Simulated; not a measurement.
# GeAuSc, HSE06 with spin-orbit coupling: a self-consistent calculation at fixed positions

Program: an electronic-structure code (development build), plane waves with its own PAW datasets. The cell is a known structure type with other elements put in, at an estimated volume. It was generated, and needn't be a real material.

## Input

Lengths are in Å, energies in eV and positions fractional. Keys for the starting density, mixing and convergence are left out.

```yaml
crystal:
  lattice:
    - [0.0, 3.075734, 3.075734]
    - [3.075734, 0.0, 3.075734]
    - [3.075734, 3.075734, 0.0]
  atoms:
    - { symbol: Ge, position: [0.0, 0.0, 0.0] }
    - { symbol: Au, position: [0.75, 0.75, 0.75] }
    - { symbol: Sc, position: [0.5, 0.5, 0.5] }
kpoints:
  mp_grid: { grid: [3, 3, 3], shift: [0, 0, 0] }
magnetization:
  noncollinear: true
  spin_orbit: true
scf:
  occupations: { method: fermi_dirac }
hamiltonian:
  pseudopotentials: { kind: paw_fr }
  xc: hse06
basis:
  ecutwfc: 420
```

## Result

The hybrid ran on the mesh above. Its free energy and density were then corrected to a 5×5×5 mesh, by adding the change that a PBE run showed between the two meshes.

- Free energy: -19599.0158 eV per cell, -6533.0053 eV per atom (its zero depends on the PAW datasets)
- Valence electrons: 44
- k-points at the start of the run: 4
- Spin: spinor wavefunctions, with every site's spin moment under 0.01 μB

Electrons near each atom are the smooth valence density's integral over a sphere (radii in Å: Ge 1.40, Au 1.40, Sc 1.40). The spheres may overlap, only waves up to 11 Å⁻¹ are summed, and the values aren't ionic charges.

| Atom | Electrons |
|---|---|
| Ge 1 | 13.01 |
| Au 2 | 18.27 |
| Sc 3 | 9.55 |

Long-wave Fourier components of the smooth valence density, as the integral over the cell of the density times exp(-iG·r), in electrons:

| h k l | d, Å | Re | Im |
|---|---|---|---|
| 0 0 1 | 3.552 | 3.43 | 13.4 |
| 0 1 0 | 3.552 | 3.43 | 13.4 |
| 1 0 0 | 3.552 | 3.43 | 13.4 |
| 1 1 1 | 3.552 | 3.43 | -13.4 |
| 0 1 1 | 3.076 | 4.25 | 0.00 |
| 1 0 1 | 3.076 | 4.25 | 0.00 |
| 1 1 0 | 3.076 | 4.25 | 0.00 |
| 0 1 -1 | 2.175 | 20.2 | 0.00 |
| 1 0 -1 | 2.175 | 20.2 | 0.00 |
| 1 1 2 | 2.175 | 20.2 | 0.00 |
| 1 2 1 | 2.175 | 20.2 | 0.00 |
| 1 -1 0 | 2.175 | 20.2 | 0.00 |
| 2 1 1 | 2.175 | 20.2 | 0.00 |
| 0 1 2 | 1.855 | 3.20 | -5.98 |

This state isn't known to be the ground state.
